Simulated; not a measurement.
# PbAu, PBE with spin-orbit coupling: a self-consistent calculation at fixed positions

Program: an electronic-structure code (development build), plane waves with its own PAW datasets. The cell is a known structure type with other elements put in, at an estimated volume, with no exact symmetry. It was generated, and needn't be a real material.

## Input

Lengths are in Å, energies in eV and positions fractional. Keys for the starting density, mixing and convergence are left out.

```yaml
crystal:
  lattice:
    - [3.60953993, 0.05884535, -0.00690855]
    - [0.05884535, 3.90649725, 0.00057496]
    - [-0.00690855, 0.00057496, 3.82516532]
  atoms:
    - { symbol: Pb, position: [0.027146, 0.047115, 0.020544] }
    - { symbol: Au, position: [0.488062, 0.592395, 0.490627] }
kpoints:
  mp_grid: { grid: [5, 5, 5], shift: [0.0, 0.0, 0.0] }
magnetization:
  noncollinear: true
  spin_orbit: true
scf:
  occupations: { method: fermi_dirac }
hamiltonian:
  pseudopotentials: { kind: paw_fr }
  xc: pbe
basis:
  ecutwfc: 420
```

## Result

- Free energy: -25131.6261 eV per cell, -12565.8130 eV per atom (its zero depends on the PAW datasets)
- Energy extrapolated to zero smearing: -25131.5960 eV per cell
- Valence electrons: 33
- k-points at the start of the run: 63
- Spin: spinor wavefunctions, with every site's spin moment under 0.01 μB

Electrons near each atom are the smooth valence density's integral over a sphere (radii in Å: Pb 1.40, Au 1.40). The spheres may overlap, only waves up to 11 Å⁻¹ are summed, and the values aren't ionic charges.

| Atom | Electrons |
|---|---|
| Pb 1 | 11.92 |
| Au 2 | 17.67 |

Long-wave Fourier components of the smooth valence density, as its integral over the cell times exp(-iG·r), in electrons:

| h k l | d, Å | Re | Im |
|---|---|---|---|
| 0 1 0 | 3.905 | -2.88 | 5.03 |
| 0 0 1 | 3.825 | -4.81 | -2.01 |
| 1 0 0 | 3.608 | -4.75 | -2.52 |
| 0 1 1 | 2.733 | 15.4 | -8.11 |
| 0 1 -1 | 2.732 | 15.2 | -7.53 |
| 1 1 0 | 2.692 | 15.1 | -8.08 |
| 1 0 -1 | 2.630 | 16.7 | -0.10 |
| 1 0 1 | 2.620 | 16.2 | -0.49 |
| 1 -1 0 | 2.610 | 14.3 | 7.03 |
| 1 1 -1 | 2.204 | -2.16 | 2.71 |
| 1 1 1 | 2.199 | -3.20 | 0.70 |
| 1 -1 -1 | 2.159 | -1.85 | -3.24 |
| 1 -1 1 | 2.153 | -1.13 | -5.20 |
| 0 2 0 | 1.952 | 6.07 | -8.49 |

This state isn't known to be the ground state.
